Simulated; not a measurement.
# HgCl, r2SCAN: a self-consistent calculation at fixed positions

Program: an electronic-structure code (development build), plane waves with its own PAW datasets. The cell is a known structure type with other elements put in, at an estimated volume. It was generated, and needn't be a real material.

## Input

Lengths are in Å, energies in eV and positions fractional. Keys for the starting density, mixing and convergence are left out.

```yaml
crystal:
  lattice:
    - [3.413368, 0.0, 0.0]
    - [0.0, 3.413368, 0.0]
    - [0.0, 0.0, 3.413368]
  atoms:
    - { symbol: Hg, position: [0.0, 0.0, 0.0] }
    - { symbol: Cl, position: [0.5, 0.5, 0.5] }
kpoints:
  mp_grid: { grid: [5, 5, 5], shift: [0.0, 0.0, 0.0] }
magnetization:
  spin_polarized: false
scf:
  occupations: { method: fermi_dirac }
  lower_state_search: "off"
hamiltonian:
  pseudopotentials: { kind: paw }
  xc: r2scan
basis:
  ecutwfc: 500
```

## Result

- Free energy: -14911.6144 eV per cell, -7455.8072 eV per atom (its zero depends on the PAW datasets)
- Energy extrapolated to zero smearing: -14911.5969 eV per cell
- Valence electrons: 27
- k-points at the start of the run: 10
- Spin: not polarised

Electrons near each atom are the smooth valence density's integral over a sphere (radii in Å: Hg 1.40, Cl 1.28). The spheres may overlap, only waves up to 11 Å⁻¹ are summed, and the values aren't ionic charges.

| Atom | Electrons |
|---|---|
| Hg 1 | 18.48 |
| Cl 2 | 6.19 |

Long-wave Fourier components of the smooth valence density, as the integral over the cell of the density times exp(-iG·r), in electrons:

| h k l | d, Å | Re | Im |
|---|---|---|---|
| 0 0 1 | 3.413 | 9.68 | 0.00 |
| 0 1 0 | 3.413 | 9.68 | 0.00 |
| 1 0 0 | 3.413 | 9.68 | 0.00 |
| 0 1 1 | 2.414 | 12.5 | 0.00 |
| 0 1 -1 | 2.414 | 12.5 | 0.00 |
| 1 0 1 | 2.414 | 12.5 | 0.00 |
| 1 0 -1 | 2.414 | 12.5 | 0.00 |
| 1 1 0 | 2.414 | 12.5 | 0.00 |
| 1 -1 0 | 2.414 | 12.5 | 0.00 |
| 1 1 1 | 1.971 | 6.37 | 0.00 |
| 1 1 -1 | 1.971 | 6.37 | 0.00 |
| 1 -1 1 | 1.971 | 6.37 | 0.00 |
| 1 -1 -1 | 1.971 | 6.37 | 0.00 |
| 0 0 2 | 1.707 | 6.51 | 0.00 |

This state isn't known to be the ground state.
